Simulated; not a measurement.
# OsBH4, PBE with spin-orbit coupling: a self-consistent calculation at fixed positions

Program: an electronic-structure code (development build), plane waves with its own PAW datasets. The cell is a known structure type with other elements put in, then strained and with its atoms displaced. It was generated, and needn't be a real material.

## Input

Lengths are in Å, energies in eV and positions fractional. Keys for the starting density, mixing and convergence are left out.

```yaml
crystal:
  lattice:
    - [2.254588, 2.176387, -0.036463]
    - [2.248008, -2.169509, -0.030102]
    - [0.048484, 0.004844, -3.296965]
  atoms:
    - { symbol: Os, position: [0.992311, 0.981274, 0.974201], spin: 2, spin_axis: [0.0147, 0.00147, -0.99989] }
    - { symbol: B, position: [0.488478, 0.528337, 0.525067] }
    - { symbol: H, position: [0.503822, 0.262607, 0.670106] }
    - { symbol: H, position: [0.520966, 0.732357, 0.688874] }
    - { symbol: H, position: [0.280574, 0.500923, 0.344408] }
    - { symbol: H, position: [0.738098, 0.502988, 0.317823] }
kpoints:
  mp_grid: { grid: [6, 6, 6], shift: [0.5, 0.5, 0.5] }
magnetization:
  noncollinear: true
  spin_orbit: true
scf:
  occupations: { method: fermi_dirac }
hamiltonian:
  pseudopotentials: { kind: paw_fr }
  xc: pbe
basis:
  ecutwfc: 420
```

## Result

- Free energy: -11620.2965 eV per cell, -1936.7161 eV per atom (its zero depends on the PAW datasets)
- Energy extrapolated to zero smearing: -11620.2546 eV per cell
- Valence electrons: 23
- k-points at the start of the run: 216
- Spin: spinor wavefunctions, with every site's spin moment under 0.01 μB

Electrons near each atom are the smooth valence density's integral over a sphere (radii in Å: Os 1.40, B 1.15, H 0.66). The spheres may overlap, only waves up to 11 Å⁻¹ are summed, and the values aren't ionic charges.

| Atom | Electrons |
|---|---|
| Os 1 | 14.60 |
| B 2 | 4.98 |
| H 3 | 1.03 |
| H 4 | 1.15 |
| H 5 | 1.08 |
| H 6 | 0.95 |

Long-wave Fourier components of the smooth valence density, as its integral over the cell times exp(-iG·r), in electrons:

| h k l | d, Å | Re | Im |
|---|---|---|---|
| 0 0 1 | 3.296 | 6.69 | 1.91 |
| 1 0 0 | 3.131 | 6.21 | 0.43 |
| 0 1 0 | 3.122 | 6.20 | 1.42 |
| 1 0 1 | 2.296 | 7.85 | 0.51 |
| 0 1 1 | 2.288 | 7.70 | 2.36 |
| 1 1 0 | 2.251 | 7.38 | 0.97 |
| 0 1 -1 | 2.246 | 7.86 | -1.07 |
| 1 0 -1 | 2.245 | 7.76 | 0.38 |
| 1 -1 0 | 2.173 | 7.16 | -0.19 |
| 1 1 1 | 1.885 | 3.73 | 1.45 |
| 1 1 -1 | 1.834 | 3.69 | -0.08 |
| 1 -1 1 | 1.817 | 3.59 | 0.33 |
| 1 -1 -1 | 1.812 | 3.56 | -1.22 |
| 0 0 2 | 1.648 | 2.67 | 1.02 |

This state isn't known to be the ground state.
